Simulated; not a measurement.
# Te3, PBE: a self-consistent calculation at fixed positions

Program: an electronic-structure code (development build), plane waves with its own PAW datasets. The cell is disordered. It was generated, and needn't be a real material.

## Input

Lengths are in Å, energies in eV and positions fractional. Keys for the starting density, mixing and convergence are left out.

```yaml
crystal:
  lattice:
    - [4.468359, 0.02916, 0.088334]
    - [0.654633, 5.664929, -0.753525]
    - [1.110859, -0.170348, 4.380333]
  atoms:
    - { symbol: Te, position: [0.859481, 0.635658, 0.477233] }
    - { symbol: Te, position: [0.243547, 0.05504, 0.546177] }
    - { symbol: Te, position: [0.551514, 0.345349, 0.011705] }
kpoints:
  mp_grid: { grid: [4, 3, 4], shift: [0.5, 0.5, 0.0] }
magnetization:
  spin_polarized: false
scf:
  occupations: { method: fermi_dirac }
  lower_state_search: "off"
hamiltonian:
  pseudopotentials: { kind: paw }
  xc: pbe
basis:
  ecutwfc: 420
```

## Result

- Free energy: -20939.3073 eV per cell, -6979.7691 eV per atom (its zero depends on the PAW datasets)
- Energy extrapolated to zero smearing: -20939.2741 eV per cell
- Valence electrons: 48
- k-points at the start of the run: 24
- Spin: not polarised

Electrons near each atom are the smooth valence density's integral over a sphere (radii in Å: Te 1.40). The spheres may overlap, only waves up to 11 Å⁻¹ are summed, and the values aren't ionic charges.

| Atom | Electrons |
|---|---|
| Te 1 | 13.90 |
| Te 2 | 13.90 |
| Te 3 | 13.87 |

Long-wave Fourier components of the smooth valence density, as its integral over the cell times exp(-iG·r), in electrons:

| h k l | d, Å | Re | Im |
|---|---|---|---|
| 0 1 0 | 5.625 | -3.75 | -5.49 |
| 0 0 1 | 4.294 | -11.3 | 0.83 |
| 1 0 0 | 4.254 | -3.22 | 1.08 |
| 0 1 -1 | 3.743 | -10.5 | -18.2 |
| 1 1 0 | 3.690 | -5.52 | -4.18 |
| 1 0 1 | 3.574 | -12.7 | 5.34 |
| 0 1 1 | 3.158 | -6.50 | -8.16 |
| 1 -1 0 | 3.158 | 7.89 | -27.9 |
| 1 -1 1 | 3.031 | -1.87 | 9.14 |
| 1 1 1 | 3.003 | 22.3 | 14.4 |
| 0 2 0 | 2.812 | 2.43 | -6.21 |
| 1 0 -1 | 2.666 | -17.0 | 4.34 |
| 1 1 -1 | 2.631 | 14.5 | 12.8 |
| 0 2 -1 | 2.567 | -8.66 | 18.1 |

This state isn't known to be the ground state.
